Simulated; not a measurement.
# S4Sb4I4, r2SCAN: a self-consistent calculation at fixed positions

Program: an electronic-structure code (development build), plane waves with its own PAW datasets. The cell is strained, with displaced atoms. It was generated, and needn't be a real material. It carries a charge of +1 e.

## Input

Lengths are in Å, energies in eV and positions fractional. Keys for the starting density, mixing and convergence are left out.

```yaml
crystal:
  lattice:
    - [8.477106, 0.155328, -0.234677]
    - [0.18468, 9.885668, -0.043919]
    - [-0.112931, -0.017776, 4.147889]
  atoms:
    - { symbol: S, position: [0.827977, 0.078641, 0.279652] }
    - { symbol: S, position: [0.155136, 0.951553, 0.729796] }
    - { symbol: S, position: [0.396128, 0.456902, 0.23527] }
    - { symbol: S, position: [0.661642, 0.556727, 0.797212] }
    - { symbol: Sb, position: [0.132669, 0.108851, 0.235496] }
    - { symbol: Sb, position: [0.914798, 0.883593, 0.770966] }
    - { symbol: Sb, position: [0.644538, 0.375932, 0.220403] }
    - { symbol: Sb, position: [0.406299, 0.620773, 0.780613] }
    - { symbol: I, position: [0.500169, 0.841754, 0.291431] }
    - { symbol: I, position: [0.488209, 0.178504, 0.724221] }
    - { symbol: I, position: [0.031146, 0.675932, 0.271916] }
    - { symbol: I, position: [0.004269, 0.330619, 0.762111] }
kpoints:
  mp_grid: { grid: [2, 2, 4], shift: [0.5, 0.0, 0.0] }
magnetization:
  spin_polarized: false
scf:
  occupations: { method: fermi_dirac }
  lower_state_search: "off"
hamiltonian:
  pseudopotentials: { kind: paw }
  xc: r2scan
total_charge: 1
basis:
  ecutwfc: 500
```

## Result

- Free energy: -59740.7373 eV per cell, -4978.3948 eV per atom (its zero depends on the PAW datasets)
- Energy extrapolated to zero smearing: -59740.6488 eV per cell
- Valence electrons: 151
- k-points at the start of the run: 8
- Spin: not polarised

Electrons near each atom are the smooth valence density's integral over a sphere (radii in Å: S 1.32, Sb 1.40, I 1.40). The spheres may overlap, only waves up to 11 Å⁻¹ are summed, and the values aren't ionic charges.

| Atom | Electrons |
|---|---|
| S 1 | 5.09 |
| S 2 | 5.55 |
| S 3 | 5.51 |
| S 4 | 5.46 |
| Sb 5 | 12.84 |
| Sb 6 | 13.03 |
| Sb 7 | 13.03 |
| Sb 8 | 13.07 |
| I 9 | 15.01 |
| I 10 | 15.01 |
| I 11 | 15.02 |
| I 12 | 15.01 |

Long-wave Fourier components of the smooth valence density, as the integral over the cell of the density times exp(-iG·r), in electrons:

| h k l | d, Å | Re | Im |
|---|---|---|---|
| 0 1 0 | 9.880 | 1.49 | -0.92 |
| 1 0 0 | 8.463 | -0.69 | -2.93 |
| 1 1 0 | 6.547 | 15.0 | -3.72 |
| 1 -1 0 | 6.314 | 7.06 | -5.41 |
| 0 2 0 | 4.940 | -12.1 | 0.90 |
| 1 2 0 | 4.336 | -23.3 | 3.89 |
| 2 0 0 | 4.232 | 51.2 | -5.54 |
| 1 -2 0 | 4.200 | 21.7 | -2.26 |
| 0 0 1 | 4.143 | 0.74 | 0.19 |
| 2 1 0 | 3.942 | -16.6 | 8.35 |
| 2 -1 0 | 3.839 | 17.0 | -5.68 |
| 0 1 -1 | 3.831 | -14.8 | -0.77 |
| 0 1 1 | 3.811 | 3.62 | -3.91 |
| 1 0 -1 | 3.804 | 1.22 | 0.13 |

This state isn't known to be the ground state.
